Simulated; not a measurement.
# Ga2ScAg2, a composed functional: a self-consistent calculation at fixed positions

Program: an electronic-structure code (development build), plane waves with its own PAW datasets. The cell is a known structure type with other elements put in, at an estimated volume. It was generated, and needn't be a real material.

## Input

Lengths are in Å, energies in eV and positions fractional. Keys for the starting density, mixing and convergence are left out.

```yaml
crystal:
  lattice:
    - [0.0, 4.158587, 0.0]
    - [4.158587, 0.0, 0.0]
    - [2.079294, 2.079294, -5.309452]
  atoms:
    - { symbol: Ga, position: [0.38, 0.38, 0.24] }
    - { symbol: Ga, position: [0.62, 0.62, 0.76] }
    - { symbol: Sc, position: [0.0, 0.0, 0.0] }
    - { symbol: Ag, position: [0.75, 0.25, 0.5] }
    - { symbol: Ag, position: [0.25, 0.75, 0.5] }
kpoints:
  mp_grid: { grid: [5, 5, 4], shift: [0.0, 0.0, 0.0] }
magnetization:
  spin_polarized: false
scf:
  occupations: { method: fermi_dirac }
  lower_state_search: "off"
hamiltonian:
  pseudopotentials: { kind: paw }
  xc:
    exchange: { pbe: { weight: 1.0, kappa: 0.816, mu: 0.2463 } }
    correlation: { pbe: { weight: 1.0, beta: 0.0396 } }
basis:
  ecutwfc: 420
```

## Result

- Free energy: -25002.4650 eV per cell, -5000.4930 eV per atom (its zero depends on the PAW datasets)
- Energy extrapolated to zero smearing: -25002.4100 eV per cell
- Valence electrons: 75
- k-points at the start of the run: 33
- Spin: not polarised

Electrons near each atom are the smooth valence density's integral over a sphere (radii in Å: Ga 1.40, Sc 1.40, Ag 1.40). The spheres may overlap, only waves up to 11 Å⁻¹ are summed, and the values aren't ionic charges.

| Atom | Electrons |
|---|---|
| Ga 1 | 12.34 |
| Ga 2 | 12.34 |
| Sc 3 | 9.35 |
| Ag 4 | 18.42 |
| Ag 5 | 18.42 |

Long-wave Fourier components of the smooth valence density, as its integral over the cell times exp(-iG·r), in electrons:

| h k l | d, Å | Re | Im |
|---|---|---|---|
| 0 0 1 | 5.309 | -22.7 | 0.00 |
| 0 1 0 | 3.872 | -7.45 | 0.00 |
| 0 1 1 | 3.872 | -7.45 | 0.00 |
| 1 0 0 | 3.872 | -7.45 | 0.00 |
| 1 0 1 | 3.872 | -7.45 | 0.00 |
| 1 1 1 | 2.941 | -0.78 | 0.00 |
| 1 -1 0 | 2.941 | -0.78 | 0.00 |
| 0 1 2 | 2.695 | 16.6 | 0.00 |
| 0 1 -1 | 2.695 | 16.6 | 0.00 |
| 1 0 2 | 2.695 | 16.6 | 0.00 |
| 1 0 -1 | 2.695 | 16.6 | 0.00 |
| 0 0 2 | 2.655 | 11.6 | 0.00 |
| 1 1 0 | 2.572 | 28.7 | 0.00 |
| 1 1 2 | 2.572 | 28.7 | 0.00 |

This state isn't known to be the ground state.
